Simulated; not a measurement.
# Fe2Ti2O6, PBE +U: a self-consistent calculation at fixed positions

Program: an electronic-structure code (development build), plane waves with its own PAW datasets. The cell matches entry 9010912 of the Crystallography Open Database, at 1.016 times its volume per atom.

## Input

Lengths are in Å, energies in eV and positions fractional. Keys for the starting density, mixing and convergence are left out.

```yaml
crystal:
  lattice:
    - [2.55709417, 1.47634107, 4.72108305]
    - [-2.55709417, 1.47634107, 4.72108305]
    - [0.0, -2.95268213, 4.72108305]
  atoms:
    - { symbol: Fe, position: [0.35543, 0.35543, 0.35543], spin: 4.0 }
    - { symbol: Fe, position: [0.64457, 0.64457, 0.64457], spin: -4.0 }
    - { symbol: Ti, position: [0.14643, 0.14643, 0.14643], spin: 1.0 }
    - { symbol: Ti, position: [0.85357, 0.85357, 0.85357], spin: -1.0 }
    - { symbol: O, position: [0.56215, 0.95132, 0.22147] }
    - { symbol: O, position: [0.22147, 0.56215, 0.95132] }
    - { symbol: O, position: [0.95132, 0.22147, 0.56215] }
    - { symbol: O, position: [0.43785, 0.04868, 0.77853] }
    - { symbol: O, position: [0.77853, 0.43785, 0.04868] }
    - { symbol: O, position: [0.04868, 0.77853, 0.43785] }
kpoints:
  mp_grid: { grid: [4, 4, 4], shift: [0.0, 0.0, 0.0] }
magnetization:
  spin_polarized: true
scf:
  occupations: { method: fermi_dirac }
hamiltonian:
  pseudopotentials: { kind: paw }
  xc: pbe
  hubbard:
    projectors: all-electron-ortho-atomic
    sites: [{ species: Fe, l: d, u: 7.79, j: 0.51 }]
basis:
  ecutwfc: 420
```

## Result

- Free energy: -17369.0972 eV per cell, -1736.9097 eV per atom (its zero depends on the PAW datasets)
- Energy extrapolated to zero smearing: -17369.0972 eV per cell
- Valence electrons: 92
- k-points at the start of the run: 36 (the crystal's symmetry wasn't imposed)
- Spin: collinear
- Total spin moment of the cell: about 0.0 μB

Electrons near each atom are the smooth valence density's integral over a sphere (radii in Å: Fe 1.40, Ti 1.40, O 0.95). The spheres may overlap, only waves up to 11 Å⁻¹ are summed, and the values aren't ionic charges. The spin moments are the program's own, from other spheres that don't overlap.

| Atom | Electrons | Spin moment, μB |
|---|---|---|
| Fe 1 | 15.32 | 3.46 |
| Fe 2 | 15.32 | -3.46 |
| Ti 3 | 11.97 | -0.01 |
| Ti 4 | 11.97 | 0.01 |
| O 5 | 5.76 | 0.00 |
| O 6 | 5.75 | 0.01 |
| O 7 | 5.76 | 0.00 |
| O 8 | 5.76 | 0.00 |
| O 9 | 5.75 | -0.01 |
| O 10 | 5.76 | 0.00 |

Long-wave Fourier components of the smooth valence density, as its integral over the cell times exp(-iG·r), in electrons:

| h k l | d, Å | Re | Im |
|---|---|---|---|
| 1 1 1 | 4.721 | 4.35 | 0.00 |
| 0 0 1 | 4.227 | -3.14 | 0.00 |
| 0 1 0 | 4.227 | -3.11 | 0.00 |
| 1 0 0 | 4.227 | -3.12 | 0.00 |
| 1 1 0 | 3.755 | -13.7 | 0.00 |
| 0 1 1 | 3.755 | -13.8 | 0.00 |
| 1 0 1 | 3.755 | -13.7 | 0.00 |
| 1 1 2 | 2.766 | -28.3 | 0.00 |
| 1 2 1 | 2.766 | -28.1 | 0.00 |
| 2 1 1 | 2.766 | -28.1 | 0.00 |
| 0 1 -1 | 2.557 | 21.5 | 0.00 |
| 1 0 -1 | 2.557 | 21.5 | 0.00 |
| 1 -1 0 | 2.557 | 21.5 | 0.00 |
| 2 2 1 | 2.386 | 0.88 | 0.00 |

This state isn't known to be the ground state.
